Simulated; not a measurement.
# Au2Tl2Sb8, r2SCAN: a self-consistent calculation at fixed positions

Program: an electronic-structure code (development build), plane waves with its own PAW datasets. The cell is a known structure type with other elements put in, at an estimated volume. It was generated, and needn't be a real material.

## Input

Lengths are in Å, energies in eV and positions fractional. Keys for the starting density, mixing and convergence are left out.

```yaml
crystal:
  lattice:
    - [0.0, 5.86861, 0.0]
    - [6.195035, -2.934305, 0.0]
    - [2.04285, 0.0, -9.537141]
  atoms:
    - { symbol: Au, position: [0.0, 0.5, 0.5] }
    - { symbol: Au, position: [0.5, 0.5, 0.0] }
    - { symbol: Tl, position: [0.226, 0.0, 0.75] }
    - { symbol: Tl, position: [0.774, 0.0, 0.25] }
    - { symbol: Sb, position: [0.7956, 0.124, 0.57] }
    - { symbol: Sb, position: [0.6716, 0.876, 0.93] }
    - { symbol: Sb, position: [0.2044, 0.876, 0.43] }
    - { symbol: Sb, position: [0.3284, 0.124, 0.07] }
    - { symbol: Sb, position: [0.7211, 0.5388, 0.645] }
    - { symbol: Sb, position: [0.1823, 0.4612, 0.855] }
    - { symbol: Sb, position: [0.2789, 0.4612, 0.355] }
    - { symbol: Sb, position: [0.8177, 0.5388, 0.145] }
kpoints:
  mp_grid: { grid: [4, 3, 2], shift: [0.0, 0.5, 0.5] }
magnetization:
  spin_polarized: false
scf:
  occupations: { method: gaussian, width: 0.0686 }
  lower_state_search: "off"
hamiltonian:
  pseudopotentials: { kind: paw }
  xc: r2scan
basis:
  ecutwfc: 500
```

## Result

- Free energy: -101224.9389 eV per cell, -8435.4116 eV per atom (its zero depends on the PAW datasets)
- Energy extrapolated to zero smearing: -101224.9330 eV per cell
- Valence electrons: 184
- k-points at the start of the run: 12
- Spin: not polarised

Electrons near each atom are the smooth valence density's integral over a sphere (radii in Å: Au 1.40, Tl 1.40, Sb 1.40). The spheres may overlap, only waves up to 11 Å⁻¹ are summed, and the values aren't ionic charges.

| Atom | Electrons |
|---|---|
| Au 1 | 18.90 |
| Au 2 | 18.90 |
| Tl 3 | 11.21 |
| Tl 4 | 11.21 |
| Sb 5 | 13.23 |
| Sb 6 | 13.23 |
| Sb 7 | 13.23 |
| Sb 8 | 13.23 |
| Sb 9 | 13.23 |
| Sb 10 | 13.22 |
| Sb 11 | 13.23 |
| Sb 12 | 13.22 |

Long-wave Fourier components of the smooth valence density, as its integral over the cell times exp(-iG·r), in electrons:

| h k l | d, Å | Re | Im |
|---|---|---|---|
| 0 1 0 | 6.058 | -24.9 | 0.00 |
| 1 0 0 | 5.282 | 4.13 | 0.00 |
| 1 -1 0 | 5.282 | 4.13 | 0.00 |
| 1 0 1 | 4.810 | -38.9 | 0.00 |
| 1 -1 -1 | 4.810 | 38.9 | 0.00 |
| 0 0 2 | 4.769 | 29.5 | 0.00 |
| 1 0 -1 | 4.451 | -36.7 | 0.00 |
| 1 -1 1 | 4.451 | 36.7 | 0.00 |
| 0 1 2 | 4.199 | -30.3 | 0.00 |
| 1 0 2 | 3.712 | 32.8 | 0.00 |
| 1 -1 -2 | 3.712 | 32.8 | 0.00 |
| 0 1 -2 | 3.415 | -2.51 | 0.00 |
| 1 0 -2 | 3.389 | -42.5 | 0.00 |
| 1 -1 2 | 3.389 | -42.6 | 0.00 |

This state isn't known to be the ground state.
